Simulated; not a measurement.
# Au8Bi8, PBE: a self-consistent calculation at fixed positions

Program: an electronic-structure code (development build), plane waves with its own PAW datasets. The cell is a known structure type with other elements put in, at an estimated volume. It was generated, and needn't be a real material.

## Input

Lengths are in Å, energies in eV and positions fractional. Keys for the starting density, mixing and convergence are left out.

```yaml
crystal:
  lattice:
    - [4.478876, 3.70522, 0.0]
    - [4.478876, -3.70522, 0.0]
    - [0.0, 0.0, -10.969055]
  atoms:
    - { symbol: Au, position: [0.108, 0.892, 0.725] }
    - { symbol: Au, position: [0.892, 0.108, 0.225] }
    - { symbol: Au, position: [0.65, 0.35, 0.725] }
    - { symbol: Au, position: [0.35, 0.65, 0.225] }
    - { symbol: Au, position: [0.399, 0.149, 0.553] }
    - { symbol: Au, position: [0.601, 0.851, 0.053] }
    - { symbol: Au, position: [0.851, 0.601, 0.553] }
    - { symbol: Au, position: [0.149, 0.399, 0.053] }
    - { symbol: Bi, position: [0.108, 0.892, 0.0] }
    - { symbol: Bi, position: [0.892, 0.108, 0.5] }
    - { symbol: Bi, position: [0.65, 0.35, 0.0] }
    - { symbol: Bi, position: [0.35, 0.65, 0.5] }
    - { symbol: Bi, position: [0.399, 0.149, 0.278] }
    - { symbol: Bi, position: [0.601, 0.851, 0.778] }
    - { symbol: Bi, position: [0.851, 0.601, 0.278] }
    - { symbol: Bi, position: [0.149, 0.399, 0.778] }
kpoints:
  mp_grid: { grid: [3, 3, 2], shift: [0.0, 0.0, 0.5] }
magnetization:
  spin_polarized: false
scf:
  occupations: { method: fermi_dirac, width: 0.1161 }
  lower_state_search: "off"
hamiltonian:
  pseudopotentials: { kind: paw }
  xc: pbe
basis:
  ecutwfc: 420
```

## Result

- Free energy: -204366.2326 eV per cell, -12772.8895 eV per atom (its zero depends on the PAW datasets)
- Energy extrapolated to zero smearing: -204366.0363 eV per cell
- Valence electrons: 272
- k-points at the start of the run: 4
- Spin: not polarised

Electrons near each atom are the smooth valence density's integral over a sphere (radii in Å: Au 1.40, Bi 1.40). The spheres may overlap, only waves up to 11 Å⁻¹ are summed, and the values aren't ionic charges.

| Atom | Electrons |
|---|---|
| Au 1 | 17.89 |
| Au 2 | 17.89 |
| Au 3 | 17.91 |
| Au 4 | 17.91 |
| Au 5 | 17.90 |
| Au 6 | 17.90 |
| Au 7 | 17.90 |
| Au 8 | 17.90 |
| Bi 9 | 12.82 |
| Bi 10 | 12.82 |
| Bi 11 | 12.80 |
| Bi 12 | 12.80 |
| Bi 13 | 12.80 |
| Bi 14 | 12.80 |
| Bi 15 | 12.80 |
| Bi 16 | 12.80 |

Long-wave Fourier components of the smooth valence density, as its integral over the cell times exp(-iG·r), in electrons:

| h k l | d, Å | Re | Im |
|---|---|---|---|
| 0 1 0 | 5.710 | -1.25 | 0.00 |
| 1 0 0 | 5.710 | -1.25 | 0.00 |
| 0 0 2 | 5.484 | -7.74 | -43.6 |
| 0 1 1 | 5.065 | 3.03 | 3.93 |
| 0 1 -1 | 5.065 | -3.03 | 3.93 |
| 1 0 1 | 5.065 | -3.03 | -3.93 |
| 1 0 -1 | 5.065 | 3.03 | -3.93 |
| 1 1 0 | 4.479 | 4.68 | 0.00 |
| 0 1 2 | 3.955 | -2.08 | 0.60 |
| 0 1 -2 | 3.955 | -2.08 | -0.60 |
| 1 0 2 | 3.955 | -2.08 | 0.60 |
| 1 0 -2 | 3.955 | -2.08 | -0.60 |
| 1 -1 0 | 3.705 | -4.52 | 0.00 |
| 1 -1 1 | 3.510 | 31.6 | 29.1 |

This state isn't known to be the ground state.
